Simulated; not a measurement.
# Li4In4Se8, RPBE: a self-consistent calculation at fixed positions

Program: an electronic-structure code (development build), plane waves with its own PAW datasets. The cell is a known structure type with other elements put in, at an estimated volume. It was generated, and needn't be a real material.

## Input

Lengths are in Å, energies in eV and positions fractional. Keys for the starting density, mixing and convergence are left out.

```yaml
crystal:
  lattice:
    - [6.664162, 0.0, 0.0]
    - [0.0, 7.089294, 0.0]
    - [0.0, 0.0, 8.286455]
  atoms:
    - { symbol: Li, position: [0.5744, 0.0912, 0.3879] }
    - { symbol: Li, position: [0.5744, 0.5912, 0.1121] }
    - { symbol: Li, position: [0.0744, 0.9088, 0.6121] }
    - { symbol: Li, position: [0.0744, 0.4088, 0.8879] }
    - { symbol: In, position: [0.0625, 0.41946, 0.37442] }
    - { symbol: In, position: [0.0625, 0.91946, 0.12558] }
    - { symbol: In, position: [0.5625, 0.58054, 0.62558] }
    - { symbol: In, position: [0.5625, 0.08054, 0.87442] }
    - { symbol: Se, position: [0.1882, 0.5842, 0.1263] }
    - { symbol: Se, position: [0.1882, 0.0842, 0.3737] }
    - { symbol: Se, position: [0.6882, 0.4158, 0.8737] }
    - { symbol: Se, position: [0.6882, 0.9158, 0.6263] }
    - { symbol: Se, position: [0.6821, 0.4198, 0.3704] }
    - { symbol: Se, position: [0.6821, 0.9198, 0.1296] }
    - { symbol: Se, position: [0.1821, 0.5802, 0.6296] }
    - { symbol: Se, position: [0.1821, 0.0802, 0.8704] }
kpoints:
  mp_grid: { grid: [3, 3, 2], shift: [0.0, 0.5, 0.0] }
magnetization:
  spin_polarized: false
scf:
  occupations: { method: fermi_dirac }
  lower_state_search: "off"
hamiltonian:
  pseudopotentials: { kind: paw }
  xc: rpbe
basis:
  ecutwfc: 420
```

## Result

- Free energy: -67060.7780 eV per cell, -4191.2986 eV per atom (its zero depends on the PAW datasets)
- Energy extrapolated to zero smearing: -67060.7780 eV per cell
- Valence electrons: 192
- k-points at the start of the run: 8
- Spin: not polarised

Electrons near each atom are the smooth valence density's integral over a sphere (radii in Å: Li 1.40, In 1.40, Se 1.40). The spheres may overlap, only waves up to 11 Å⁻¹ are summed, and the values aren't ionic charges.

| Atom | Electrons |
|---|---|
| Li 1 | 2.87 |
| Li 2 | 2.87 |
| Li 3 | 2.87 |
| Li 4 | 2.87 |
| In 5 | 11.61 |
| In 6 | 11.61 |
| In 7 | 11.61 |
| In 8 | 11.61 |
| Se 9 | 15.17 |
| Se 10 | 15.17 |
| Se 11 | 15.17 |
| Se 12 | 15.17 |
| Se 13 | 15.16 |
| Se 14 | 15.16 |
| Se 15 | 15.16 |
| Se 16 | 15.16 |

Long-wave Fourier components of the smooth valence density, as its integral over the cell times exp(-iG·r), in electrons:

| h k l | d, Å | Re | Im |
|---|---|---|---|
| 0 1 1 | 5.387 | 19.6 | 0.00 |
| 0 1 -1 | 5.387 | 19.6 | 0.00 |
| 1 0 1 | 5.193 | -8.40 | -20.0 |
| 1 0 -1 | 5.193 | 8.40 | 20.0 |
| 1 1 1 | 4.189 | 4.55 | 8.57 |
| 1 1 -1 | 4.189 | 4.55 | 8.57 |
| 1 -1 1 | 4.189 | -4.55 | -8.57 |
| 1 -1 -1 | 4.189 | -4.55 | -8.57 |
| 0 0 2 | 4.143 | -2.71 | 0.00 |
| 0 1 2 | 3.577 | 68.9 | 0.00 |
| 0 1 -2 | 3.577 | -68.9 | 0.00 |
| 0 2 0 | 3.545 | 70.9 | 0.00 |
| 2 0 0 | 3.332 | -36.2 | -97.4 |
| 0 2 1 | 3.259 | 14.2 | 0.00 |

This state isn't known to be the ground state.
